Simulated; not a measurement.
# Cs2Sb2O4, B3LYP: a self-consistent calculation at fixed positions

Program: an electronic-structure code (development build), plane waves with its own PAW datasets. The cell is strained, with displaced atoms. It was generated, and needn't be a real material.

## Input

Lengths are in Å, energies in eV and positions fractional. Keys for the starting density, mixing and convergence are left out.

```yaml
crystal:
  lattice:
    - [4.317227, 4.93529, 0.084255]
    - [4.244978, -4.875388, 0.110989]
    - [2.999913, 0.034737, -4.77029]
  atoms:
    - { symbol: Cs, position: [0.652653, 0.348117, 0.753621] }
    - { symbol: Cs, position: [0.347373, 0.650573, 0.234837] }
    - { symbol: Sb, position: [0.100343, 0.930583, 0.749074] }
    - { symbol: Sb, position: [0.919667, 0.093965, 0.219876] }
    - { symbol: O, position: [0.761783, 0.853888, 0.750844] }
    - { symbol: O, position: [0.116577, 0.208925, 0.801396] }
    - { symbol: O, position: [0.212132, 0.10136, 0.299331] }
    - { symbol: O, position: [0.840662, 0.759445, 0.221695] }
kpoints:
  mp_grid: { grid: [2, 2, 2], shift: [0, 0, 0] }
magnetization:
  spin_polarized: false
scf:
  occupations: { method: fermi_dirac, width: 0.0274 }
hamiltonian:
  pseudopotentials: { kind: paw }
  xc: b3lyp
basis:
  ecutwfc: 420
```

## Result

The hybrid ran on the mesh above. Its free energy and density were then corrected to a 3×3×4 mesh, by adding the change that a BLYP run showed between the two meshes.

- Free energy: -26650.1529 eV per cell, -3331.2691 eV per atom (its zero depends on the PAW datasets)
- Valence electrons: 72
- k-points at the start of the run: 8
- Spin: not polarised

Electrons near each atom are the smooth valence density's integral over a sphere (radii in Å: Cs 1.40, Sb 1.40, O 0.95). The spheres may overlap, only waves up to 11 Å⁻¹ are summed, and the values aren't ionic charges.

| Atom | Electrons |
|---|---|
| Cs 1 | 6.69 |
| Cs 2 | 6.70 |
| Sb 3 | 13.21 |
| Sb 4 | 13.07 |
| O 5 | 5.55 |
| O 6 | 5.78 |
| O 7 | 5.64 |
| O 8 | 5.58 |

Long-wave Fourier components of the smooth valence density, as the integral over the cell of the density times exp(-iG·r), in electrons:

| h k l | d, Å | Re | Im |
|---|---|---|---|
| 1 0 0 | 5.909 | 22.7 | -0.04 |
| 0 1 0 | 5.857 | 24.1 | -0.19 |
| 1 -1 0 | 4.905 | 25.5 | -0.03 |
| 1 0 1 | 4.863 | 3.45 | 1.55 |
| 0 0 1 | 4.837 | 3.84 | 0.29 |
| 0 1 1 | 4.806 | 1.26 | 0.68 |
| 1 1 1 | 4.115 | 2.20 | 0.38 |
| 1 1 0 | 3.676 | 16.1 | -5.55 |
| 1 -1 1 | 3.454 | 15.2 | 3.76 |
| 1 -1 -1 | 3.434 | -11.9 | 2.78 |
| 2 0 1 | 3.177 | 30.5 | 1.36 |
| 1 0 -1 | 3.155 | 0.13 | 2.19 |
| 0 1 -1 | 3.155 | 1.59 | -1.58 |
| 0 2 1 | 3.129 | -29.6 | -0.49 |

This state isn't known to be the ground state.
